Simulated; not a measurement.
# Se2H3Hg, r2SCAN: a self-consistent calculation at fixed positions

Program: an electronic-structure code (development build), plane waves with its own PAW datasets. The cell is a crystal's, with a point defect. It was generated, and needn't be a real material.

## Input

Lengths are in Å, energies in eV and positions fractional. Keys for the starting density, mixing and convergence are left out.

```yaml
crystal:
  lattice:
    - [-3.252289, 6.480468, 3.25786]
    - [3.230183, 0.007505, 3.220745]
    - [3.237441, 3.232687, 0.000247]
  atoms:
    - { symbol: Se, position: [0.993616, 0.9855, 0.014408] }
    - { symbol: Se, position: [0.507371, 0.503177, 0.995711] }
    - { symbol: H, position: [0.119338, 0.363245, 0.247619] }
    - { symbol: H, position: [0.615694, 0.874772, 0.256765] }
    - { symbol: H, position: [0.373184, 0.140855, 0.725774] }
    - { symbol: Hg, position: [0.874768, 0.621459, 0.76271] }
kpoints:
  mp_grid: { grid: [3, 5, 5], shift: [0.0, 0.0, 0.0] }
magnetization:
  spin_polarized: false
scf:
  occupations: { method: fermi_dirac }
  lower_state_search: "off"
hamiltonian:
  pseudopotentials: { kind: paw }
  xc: r2scan
basis:
  ecutwfc: 500
```

## Result

- Free energy: -24824.4894 eV per cell, -4137.4149 eV per atom (its zero depends on the PAW datasets)
- Energy extrapolated to zero smearing: -24824.4525 eV per cell
- Valence electrons: 55
- k-points at the start of the run: 38
- Spin: not polarised

Electrons near each atom are the smooth valence density's integral over a sphere (radii in Å: Se 1.40, H 0.66, Hg 1.40). The spheres may overlap, only waves up to 11 Å⁻¹ are summed, and the values aren't ionic charges.

| Atom | Electrons |
|---|---|
| Se 1 | 14.71 |
| Se 2 | 14.52 |
| H 3 | 0.41 |
| H 4 | 0.40 |
| H 5 | 0.39 |
| Hg 6 | 18.47 |

Long-wave Fourier components of the smooth valence density, as its integral over the cell times exp(-iG·r), in electrons:

| h k l | d, Å | Re | Im |
|---|---|---|---|
| 1 0 0 | 7.502 | 12.2 | 13.5 |
| 0 1 1 | 3.900 | -10.6 | -9.51 |
| 1 0 1 | 3.896 | -9.03 | 10.5 |
| 0 1 0 | 3.885 | -10.2 | 11.1 |
| 2 0 0 | 3.751 | 24.4 | 13.7 |
| 1 1 1 | 3.734 | 23.5 | -13.8 |
| 0 0 1 | 3.733 | 25.4 | 13.0 |
| 1 -1 0 | 3.722 | 24.1 | -14.7 |
| 1 -1 -1 | 3.239 | 7.58 | -0.95 |
| 2 0 1 | 3.235 | 7.60 | -0.07 |
| 1 1 0 | 3.230 | 7.46 | 0.37 |
| 1 0 -1 | 2.973 | 9.17 | -5.38 |
| 2 1 1 | 2.971 | 7.92 | -7.00 |
| 2 -1 0 | 2.966 | 8.31 | -7.91 |

This state isn't known to be the ground state.
